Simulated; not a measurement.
# La3Os2O10, revPBE: a self-consistent calculation at fixed positions

Program: an electronic-structure code (development build), plane waves with its own PAW datasets. The cell is a slab in vacuum. It was generated, and needn't be a real material.

## Input

Lengths are in Å, energies in eV and positions fractional. Keys for the starting density, mixing and convergence are left out.

```yaml
crystal:
  lattice:
    - [7.102611, 0.0, 0.0]
    - [1.566841, 5.241368, 0.0]
    - [0.0, 0.0, 21.51668357]
  atoms:
    - { symbol: La, position: [0.128266, 0.406021, 0.49895942] }
    - { symbol: La, position: [0.710536, 0.107313, 0.56595341] }
    - { symbol: La, position: [0.560197, 0.732001, 0.44485179] }
    - { symbol: Os, position: [0.853824, 0.097954, 0.40836751] }
    - { symbol: Os, position: [0.429553, 0.7029, 0.5951486] }
    - { symbol: O, position: [0.097008, 0.690711, 0.59607312] }
    - { symbol: O, position: [0.159182, 0.074105, 0.41260008] }
    - { symbol: O, position: [0.025787, 0.191719, 0.60495771] }
    - { symbol: O, position: [0.40169, 0.959696, 0.54195746] }
    - { symbol: O, position: [0.228227, 0.593329, 0.39504229] }
    - { symbol: O, position: [0.887204, 0.826628, 0.46831591] }
    - { symbol: O, position: [0.825403, 0.332864, 0.4796603] }
    - { symbol: O, position: [0.439603, 0.487958, 0.52311927] }
    - { symbol: O, position: [0.565701, 0.124811, 0.42374311] }
    - { symbol: O, position: [0.683105, 0.689193, 0.57894883] }
kpoints:
  mp_grid: { grid: [3, 4, 1], shift: [0.0, 0.5, 0.0] }
magnetization:
  spin_polarized: false
scf:
  occupations: { method: cold, width: 0.1256 }
  lower_state_search: "off"
hamiltonian:
  pseudopotentials: { kind: paw }
  xc: revpbe
efield:
  axis: 3
  dipole_correction: true
  amplitude: -0.184
basis:
  ecutwfc: 420
```

## Result

- Free energy: -47238.1423 eV per cell, -3149.2095 eV per atom (its zero depends on the PAW datasets)
- Energy extrapolated to zero smearing: -47238.1523 eV per cell
- Valence electrons: 125
- k-points at the start of the run: 6
- Spin: not polarised

Electrons near each atom are the smooth valence density's integral over a sphere (radii in Å: La 1.40, Os 1.40, O 0.95). The spheres may overlap, only waves up to 11 Å⁻¹ are summed, and the values aren't ionic charges.

| Atom | Electrons |
|---|---|
| La 1 | 8.16 |
| La 2 | 8.17 |
| La 3 | 8.25 |
| Os 4 | 14.84 |
| Os 5 | 15.46 |
| O 6 | 5.36 |
| O 7 | 5.42 |
| O 8 | 5.35 |
| O 9 | 5.78 |
| O 10 | 5.32 |
| O 11 | 5.65 |
| O 12 | 5.70 |
| O 13 | 5.70 |
| O 14 | 5.61 |
| O 15 | 5.72 |

Long-wave Fourier components of the smooth valence density, as its integral over the cell times exp(-iG·r), in electrons:

| h k l | d, Å | Re | Im |
|---|---|---|---|
| 0 0 1 | 21.517 | -110 | 1.78 |
| 0 0 2 | 10.758 | 72.2 | -2.41 |
| 0 0 3 | 7.172 | -25.1 | 1.43 |
| 1 0 0 | 6.805 | -4.18 | 6.13 |
| 1 0 1 | 6.488 | 8.82 | -13.6 |
| 1 0 -1 | 6.488 | 0.08 | 0.87 |
| 1 0 2 | 5.751 | -12.5 | 19.2 |
| 1 0 -2 | 5.751 | 2.72 | -5.79 |
| 0 0 4 | 5.379 | -14.8 | 0.70 |
| 0 1 0 | 5.241 | 7.15 | 6.25 |
| 0 1 1 | 5.093 | -15.4 | -12.0 |
| 0 1 -1 | 5.093 | 4.40 | 2.29 |
| 1 0 3 | 4.937 | 13.6 | -20.7 |
| 1 0 -3 | 4.937 | -4.48 | 8.42 |

This state isn't known to be the ground state.
